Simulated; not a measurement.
# As2Na6, r2SCAN: a self-consistent calculation at fixed positions

Program: an electronic-structure code (development build), plane waves with its own PAW datasets. The cell is a slab in vacuum. It was generated, and needn't be a real material.

## Input

Lengths are in Å, energies in eV and positions fractional. Keys for the starting density, mixing and convergence are left out.

```yaml
crystal:
  lattice:
    - [9.251393, 0.0, 0.0]
    - [-0.002264, 5.23771, 0.0]
    - [0.0, 0.0, 20.05067605]
  atoms:
    - { symbol: As, position: [0.255715, 0.920326, 0.57246479] }
    - { symbol: As, position: [0.741917, 0.410098, 0.49454922] }
    - { symbol: Na, position: [0.243589, 0.906032, 0.4282726] }
    - { symbol: Na, position: [0.762773, 0.89851, 0.42392586] }
    - { symbol: Na, position: [0.585323, 0.914575, 0.57602678] }
    - { symbol: Na, position: [0.074875, 0.407349, 0.49651967] }
    - { symbol: Na, position: [0.91418, 0.931463, 0.57607415] }
    - { symbol: Na, position: [0.420368, 0.412129, 0.49520658] }
kpoints:
  mp_grid: { grid: [2, 4, 1], shift: [0.0, 0.5, 0.0] }
magnetization:
  spin_polarized: false
scf:
  occupations: { method: fermi_dirac }
  lower_state_search: "off"
hamiltonian:
  pseudopotentials: { kind: paw }
  xc: r2scan
efield:
  axis: 3
  dipole_correction: true
  amplitude: 0.269
basis:
  ecutwfc: 500
```

## Result

- Free energy: -18661.4932 eV per cell, -2332.6866 eV per atom (its zero depends on the PAW datasets)
- Energy extrapolated to zero smearing: -18661.4522 eV per cell
- Valence electrons: 84
- k-points at the start of the run: 4
- Spin: not polarised

Electrons near each atom are the smooth valence density's integral over a sphere (radii in Å: As 1.40, Na 1.40). The spheres may overlap, only waves up to 11 Å⁻¹ are summed, and the values aren't ionic charges.

| Atom | Electrons |
|---|---|
| As 1 | 13.77 |
| As 2 | 13.86 |
| Na 3 | 8.24 |
| Na 4 | 8.20 |
| Na 5 | 8.17 |
| Na 6 | 8.21 |
| Na 7 | 8.16 |
| Na 8 | 8.22 |

Long-wave Fourier components of the smooth valence density, as the integral over the cell of the density times exp(-iG·r), in electrons:

| h k l | d, Å | Re | Im |
|---|---|---|---|
| 0 0 1 | 20.051 | -77.8 | 5.75 |
| 0 0 2 | 10.025 | 61.1 | -9.83 |
| 1 0 0 | 9.251 | -0.14 | 0.67 |
| 1 0 1 | 8.400 | 3.22 | -1.74 |
| 1 0 -1 | 8.400 | -2.85 | -0.53 |
| 1 0 2 | 6.799 | -5.53 | 3.34 |
| 1 0 -2 | 6.799 | 4.89 | 1.27 |
| 0 0 3 | 6.684 | -38.7 | 11.0 |
| 1 0 3 | 5.418 | 6.49 | -4.90 |
| 1 0 -3 | 5.418 | -5.51 | -2.54 |
| 0 1 0 | 5.238 | 13.5 | 6.89 |
| 0 1 1 | 5.068 | -12.0 | 1.83 |
| 0 1 -1 | 5.068 | -6.94 | -10.9 |
| 0 0 4 | 5.013 | 16.0 | -8.99 |

This state isn't known to be the ground state.
